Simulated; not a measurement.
# OAs2La4, a composed functional: a self-consistent calculation at fixed positions

Program: an electronic-structure code (development build), plane waves with its own PAW datasets. The cell is a known structure type with other elements put in, at an estimated volume. It was generated, and needn't be a real material.

## Input

Lengths are in Å, energies in eV and positions fractional. Keys for the starting density, mixing and convergence are left out.

```yaml
crystal:
  lattice:
    - [0.0, 4.750879, 0.0]
    - [4.750879, 0.0, 0.0]
    - [2.375439, 2.375439, -8.026501]
  atoms:
    - { symbol: O, position: [0.5, 0.5, 0.0] }
    - { symbol: As, position: [0.1356, 0.1356, 0.7288] }
    - { symbol: As, position: [0.8644, 0.8644, 0.2712] }
    - { symbol: La, position: [0.3261, 0.3261, 0.3478] }
    - { symbol: La, position: [0.6739, 0.6739, 0.6522] }
    - { symbol: La, position: [0.5, 0.0, 0.0] }
    - { symbol: La, position: [0.0, 0.5, 0.0] }
kpoints:
  mp_grid: { grid: [4, 4, 3], shift: [0.0, 0.0, 0.5] }
magnetization:
  spin_polarized: false
scf:
  occupations: { method: gaussian, width: 0.0151 }
  lower_state_search: "off"
hamiltonian:
  pseudopotentials: { kind: paw }
  xc:
    exchange: { pbe: { weight: 1.0, kappa: 1.171, mu: 0.2482 } }
    correlation: pbesol
basis:
  ecutwfc: 420
```

## Result

- Free energy: -35530.0928 eV per cell, -5075.7275 eV per atom (its zero depends on the PAW datasets)
- Energy extrapolated to zero smearing: -35530.0923 eV per cell
- Valence electrons: 80
- k-points at the start of the run: 17
- Spin: not polarised

Electrons near each atom are the smooth valence density's integral over a sphere (radii in Å: O 0.95, As 1.40, La 1.40). The spheres may overlap, only waves up to 11 Å⁻¹ are summed, and the values aren't ionic charges.

| Atom | Electrons |
|---|---|
| O 1 | 5.74 |
| As 2 | 14.11 |
| As 3 | 14.11 |
| La 4 | 8.21 |
| La 5 | 8.21 |
| La 6 | 8.44 |
| La 7 | 8.44 |

Long-wave Fourier components of the smooth valence density, as its integral over the cell times exp(-iG·r), in electrons:

| h k l | d, Å | Re | Im |
|---|---|---|---|
| 0 0 1 | 8.027 | 9.99 | 0.00 |
| 0 1 0 | 4.556 | 4.94 | 0.00 |
| 0 1 1 | 4.556 | 4.94 | 0.00 |
| 1 0 0 | 4.556 | 4.94 | 0.00 |
| 1 0 1 | 4.556 | 4.94 | 0.00 |
| 0 0 2 | 4.013 | -9.67 | 0.00 |
| 0 1 2 | 3.553 | -13.5 | 0.00 |
| 0 1 -1 | 3.553 | -13.5 | 0.00 |
| 1 0 2 | 3.553 | -13.5 | 0.00 |
| 1 0 -1 | 3.553 | -13.5 | 0.00 |
| 1 1 1 | 3.359 | 26.4 | 0.00 |
| 1 -1 0 | 3.359 | 26.4 | 0.00 |
| 1 1 0 | 3.099 | -11.5 | 0.00 |
| 1 1 2 | 3.099 | -11.5 | 0.00 |

This state isn't known to be the ground state.
